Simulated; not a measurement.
# TlRbF6, PBE: a self-consistent calculation at fixed positions

Program: an electronic-structure code (development build), plane waves with its own PAW datasets. The cell is a known structure type with other elements put in, then strained and with its atoms displaced. It was generated, and needn't be a real material.

## Input

Lengths are in Å, energies in eV and positions fractional. Keys for the starting density, mixing and convergence are left out.

```yaml
crystal:
  lattice:
    - [3.814002, 2.162638, 2.607245]
    - [-3.87131, 2.242989, 2.623254]
    - [0.040932, -4.384951, 2.597737]
  atoms:
    - { symbol: Tl, position: [0.985886, 0.959541, 0.986352] }
    - { symbol: Rb, position: [0.493876, 0.492813, 0.530274] }
    - { symbol: F, position: [0.684681, 0.792737, 0.089249] }
    - { symbol: F, position: [0.099416, 0.70785, 0.781272] }
    - { symbol: F, position: [0.80038, 0.138406, 0.718569] }
    - { symbol: F, position: [0.283036, 0.191884, 0.898084] }
    - { symbol: F, position: [0.9036, 0.276948, 0.224895] }
    - { symbol: F, position: [0.213924, 0.91994, 0.292438] }
kpoints:
  mp_grid: { grid: [4, 4, 4], shift: [0.0, 0.0, 0.0] }
magnetization:
  spin_polarized: false
scf:
  occupations: { method: fermi_dirac }
  lower_state_search: "off"
hamiltonian:
  pseudopotentials: { kind: paw }
  xc: pbe
basis:
  ecutwfc: 420
```

## Result

- Free energy: -19553.6488 eV per cell, -2444.2061 eV per atom (its zero depends on the PAW datasets)
- Energy extrapolated to zero smearing: -19553.5184 eV per cell
- Valence electrons: 64
- k-points at the start of the run: 36
- Spin: not polarised

Electrons near each atom are the smooth valence density's integral over a sphere (radii in Å: Tl 1.40, Rb 1.40, F 0.96). The spheres may overlap, only waves up to 11 Å⁻¹ are summed, and the values aren't ionic charges.

| Atom | Electrons |
|---|---|
| Tl 1 | 12.80 |
| Rb 2 | 7.45 |
| F 3 | 6.74 |
| F 4 | 6.81 |
| F 5 | 6.66 |
| F 6 | 6.66 |
| F 7 | 6.61 |
| F 8 | 6.70 |

Long-wave Fourier components of the smooth valence density, as its integral over the cell times exp(-iG·r), in electrons:

| h k l | d, Å | Re | Im |
|---|---|---|---|
| 0 1 0 | 5.105 | 14.1 | 0.30 |
| 1 0 0 | 5.034 | 13.3 | -0.05 |
| 0 0 1 | 5.027 | 13.3 | 2.52 |
| 0 1 -1 | 3.847 | 11.6 | 4.77 |
| 1 -1 0 | 3.842 | 9.55 | -1.01 |
| 1 0 -1 | 3.778 | 9.33 | 0.50 |
| 1 1 0 | 3.373 | 14.1 | -0.78 |
| 1 0 1 | 3.370 | 12.0 | 1.74 |
| 0 1 1 | 3.365 | 14.3 | 1.17 |
| 1 -1 1 | 3.072 | 10.6 | -0.08 |
| 1 1 -1 | 3.041 | 8.08 | -0.57 |
| 1 -1 -1 | 3.033 | 8.02 | -0.24 |
| 1 1 1 | 2.609 | -21.8 | 3.00 |
| 0 2 0 | 2.553 | -6.81 | 0.69 |

This state isn't known to be the ground state.
